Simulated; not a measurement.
# Se4Ga2Br, PBE: a self-consistent calculation at fixed positions

Program: an electronic-structure code (development build), plane waves with its own PAW datasets. The cell is a known structure type with other elements put in, at an estimated volume. It was generated, and needn't be a real material.

## Input

Lengths are in Å, energies in eV and positions fractional. Keys for the starting density, mixing and convergence are left out.

```yaml
crystal:
  lattice:
    - [0.0, 5.660237, 0.0]
    - [5.660237, 0.0, 0.0]
    - [2.830118, 2.830118, -5.659245]
  atoms:
    - { symbol: Se, position: [0.35, 0.39, 0.74] }
    - { symbol: Se, position: [0.61, 0.09, 0.26] }
    - { symbol: Se, position: [0.91, 0.87, 0.74] }
    - { symbol: Se, position: [0.13, 0.65, 0.26] }
    - { symbol: Ga, position: [0.75, 0.25, 0.5] }
    - { symbol: Br, position: [0.0, 0.0, 0.0] }
    - { symbol: Ga, position: [0.5, 0.5, 0.0] }
kpoints:
  mp_grid: { grid: [4, 4, 3], shift: [0.5, 0.5, 0.0] }
magnetization:
  spin_polarized: false
scf:
  occupations: { method: fermi_dirac }
  lower_state_search: "off"
hamiltonian:
  pseudopotentials: { kind: paw }
  xc: pbe
basis:
  ecutwfc: 420
```

## Result

- Free energy: -32223.3073 eV per cell, -4603.3296 eV per atom (its zero depends on the PAW datasets)
- Energy extrapolated to zero smearing: -32223.2128 eV per cell
- Valence electrons: 97
- k-points at the start of the run: 24
- Spin: not polarised

Electrons near each atom are the smooth valence density's integral over a sphere (radii in Å: Se 1.40, Ga 1.40, Br 1.40). The spheres may overlap, only waves up to 11 Å⁻¹ are summed, and the values aren't ionic charges.

| Atom | Electrons |
|---|---|
| Se 1 | 15.00 |
| Se 2 | 15.00 |
| Se 3 | 15.00 |
| Se 4 | 15.00 |
| Ga 5 | 11.88 |
| Br 6 | 6.27 |
| Ga 7 | 11.89 |

Long-wave Fourier components of the smooth valence density, as its integral over the cell times exp(-iG·r), in electrons:

| h k l | d, Å | Re | Im |
|---|---|---|---|
| 0 0 1 | 5.659 | 1.69 | 0.00 |
| 0 1 0 | 5.062 | -3.82 | -6.04 |
| 0 1 1 | 5.062 | -3.82 | 6.04 |
| 1 0 0 | 5.062 | -3.82 | 6.04 |
| 1 0 1 | 5.062 | -3.82 | -6.04 |
| 1 -1 0 | 4.002 | 3.45 | 0.00 |
| 1 1 1 | 4.002 | 3.45 | 0.00 |
| 1 1 2 | 3.268 | 22.1 | -44.8 |
| 1 -1 1 | 3.268 | 22.1 | 44.8 |
| 1 -1 -1 | 3.268 | 22.1 | -44.8 |
| 1 1 0 | 3.268 | 22.1 | 44.8 |
| 0 1 2 | 3.139 | -8.36 | -12.7 |
| 0 1 -1 | 3.139 | -8.36 | 12.7 |
| 1 0 2 | 3.139 | -8.36 | 12.7 |

This state isn't known to be the ground state.
